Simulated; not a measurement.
# TeSiKCl6, a composed functional: a self-consistent calculation at fixed positions

Program: an electronic-structure code (development build), plane waves with its own PAW datasets. The cell is a crystal's, with a point defect. It was generated, and needn't be a real material.

## Input

Lengths are in Å, energies in eV and positions fractional. Keys for the starting density, mixing and convergence are left out.

```yaml
crystal:
  lattice:
    - [-0.124964, 7.035494, 0.071289]
    - [6.940731, -0.124964, -0.087205]
    - [3.469547, 3.404855, -4.895809]
  atoms:
    - { symbol: Te, position: [0.951657, 0.028477, 0.059776] }
    - { symbol: Si, position: [0.23447, 0.765087, 0.479695] }
    - { symbol: K, position: [0.744316, 0.24135, 0.422233] }
    - { symbol: Cl, position: [0.280652, 0.265447, 0.443586] }
    - { symbol: Cl, position: [0.733562, 0.735369, 0.521699] }
    - { symbol: Cl, position: [0.239109, 0.255836, 0.998798] }
    - { symbol: Cl, position: [0.324412, 0.780024, 0.954205] }
    - { symbol: Cl, position: [0.763192, 0.695641, 0.027591] }
    - { symbol: Cl, position: [0.722363, 0.270394, 0.977583] }
kpoints:
  mp_grid: { grid: [2, 2, 2], shift: [0, 0, 0] }
magnetization:
  spin_polarized: false
scf:
  occupations: { method: methfessel_paxton, width: 0.1928 }
hamiltonian:
  pseudopotentials: { kind: paw }
  xc: { preset: r2scan0, exx: 0.182 }
basis:
  ecutwfc: 500
```

## Result

The hybrid ran on the mesh above. Its free energy and density were then corrected to a 3×3×4 mesh, by adding the change that an r2SCAN run showed between the two meshes.

- Free energy: -15679.0539 eV per cell, -1742.1171 eV per atom (its zero depends on the PAW datasets)
- Valence electrons: 71
- k-points at the start of the run: 8
- Spin: not polarised

Electrons near each atom are the smooth valence density's integral over a sphere (radii in Å: Te 1.40, Si 1.40, K 1.40, Cl 1.28). The spheres may overlap, only waves up to 11 Å⁻¹ are summed, and the values aren't ionic charges.

| Atom | Electrons |
|---|---|
| Te 1 | 13.98 |
| Si 2 | 2.32 |
| K 3 | 7.84 |
| Cl 4 | 6.15 |
| Cl 5 | 6.26 |
| Cl 6 | 6.29 |
| Cl 7 | 6.15 |
| Cl 8 | 6.19 |
| Cl 9 | 6.21 |

Long-wave Fourier components of the smooth valence density, as its integral over the cell times exp(-iG·r), in electrons:

| h k l | d, Å | Re | Im |
|---|---|---|---|
| 1 0 0 | 5.761 | 8.07 | 9.07 |
| 0 1 1 | 5.723 | 4.06 | -2.83 |
| 1 0 1 | 5.654 | 14.2 | -5.01 |
| 0 1 0 | 5.591 | 10.6 | -7.28 |
| 1 -1 0 | 5.027 | 12.9 | 3.24 |
| 0 0 1 | 4.886 | 14.2 | -7.82 |
| 1 1 1 | 4.853 | 14.5 | -8.12 |
| 1 -1 -1 | 3.561 | 5.54 | 7.51 |
| 2 0 1 | 3.515 | 9.01 | 7.42 |
| 0 2 1 | 3.468 | 5.67 | -3.83 |
| 1 1 2 | 3.449 | 4.08 | -0.97 |
| 1 -1 1 | 3.449 | 7.54 | -0.28 |
| 1 1 0 | 3.437 | 8.01 | -1.40 |
| 2 -1 0 | 3.051 | 11.5 | 1.39 |

This state isn't known to be the ground state.
